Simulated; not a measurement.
# O8Te2Se2, a composed functional: a self-consistent calculation at fixed positions

Program: an electronic-structure code (development build), plane waves with its own PAW datasets. The cell matches entry 1529799 of the Crystallography Open Database, at 1.013 times its volume per atom.

## Input

Lengths are in Å, energies in eV and positions fractional. Keys for the starting density, mixing and convergence are left out.

```yaml
crystal:
  lattice:
    - [4.374494, 0.0, 0.0]
    - [-0.083393, 6.728938, 0.0]
    - [-2.141082, -3.369505, 6.250164]
  atoms:
    - { symbol: O, position: [0.358, 0.786, 0.207] }
    - { symbol: Te, position: [0.3593, 0.113, 0.2257] }
    - { symbol: O, position: [0.832, 0.251, 0.494] }
    - { symbol: O, position: [0.695, 0.057, 0.1] }
    - { symbol: O, position: [0.353, 0.422, 0.22] }
    - { symbol: O, position: [0.84, 0.758, 0.508] }
    - { symbol: Se, position: [0.8841, 0.373, 0.7582] }
    - { symbol: Te, position: [0.6364, 0.8902, 0.7798] }
    - { symbol: O, position: [0.098, 0.958, 0.906] }
    - { symbol: O, position: [0.644, 0.578, 0.787] }
    - { symbol: O, position: [0.626, 0.195, 0.769] }
    - { symbol: Se, position: [0.6283, 0.6174, 0.2464] }
kpoints:
  mp_grid: { grid: [4, 3, 3], shift: [0.0, 0.5, 0.5] }
magnetization:
  spin_polarized: false
scf:
  occupations: { method: fermi_dirac }
  lower_state_search: "off"
hamiltonian:
  pseudopotentials: { kind: paw }
  xc:
    exchange: { pbe: { weight: 1.0, kappa: 0.731, mu: 0.1756 } }
    correlation: { pbe: { weight: 1.0, beta: 0.0649 } }
basis:
  ecutwfc: 420
```

## Result

- Free energy: -29272.8379 eV per cell, -2439.4032 eV per atom (its zero depends on the PAW datasets)
- Energy extrapolated to zero smearing: -29272.8379 eV per cell
- Valence electrons: 112
- k-points at the start of the run: 19
- Spin: not polarised

Electrons near each atom are the smooth valence density's integral over a sphere (radii in Å: O 0.95, Te 1.40, Se 1.40). The spheres may overlap, only waves up to 11 Å⁻¹ are summed, and the values aren't ionic charges.

| Atom | Electrons |
|---|---|
| O 1 | 5.77 |
| Te 2 | 14.27 |
| O 3 | 5.75 |
| O 4 | 5.76 |
| O 5 | 5.81 |
| O 6 | 5.77 |
| Se 7 | 16.80 |
| Te 8 | 14.27 |
| O 9 | 5.76 |
| O 10 | 5.76 |
| O 11 | 5.81 |
| Se 12 | 16.92 |

Long-wave Fourier components of the smooth valence density, as the integral over the cell of the density times exp(-iG·r), in electrons:

| h k l | d, Å | Re | Im |
|---|---|---|---|
| 0 0 1 | 6.250 | 8.13 | -0.09 |
| 0 1 -1 | 5.927 | 4.29 | -0.81 |
| 0 1 0 | 5.923 | 4.39 | -1.11 |
| 1 0 0 | 4.130 | -19.3 | 27.3 |
| 1 0 -1 | 4.128 | 19.3 | -27.4 |
| 1 -1 0 | 3.688 | 0.01 | 0.11 |
| 1 1 -1 | 3.647 | 0.10 | 0.01 |
| 0 1 -2 | 3.544 | 13.8 | 1.56 |
| 0 1 1 | 3.541 | 13.4 | 1.61 |
| 0 2 -1 | 3.365 | 48.4 | 0.01 |
| 1 -1 1 | 3.178 | -8.88 | -18.3 |
| 1 -1 -1 | 3.175 | 8.61 | 19.3 |
| 1 1 0 | 3.150 | -8.20 | -18.1 |
| 1 1 -2 | 3.150 | 7.51 | 19.0 |

This state isn't known to be the ground state.
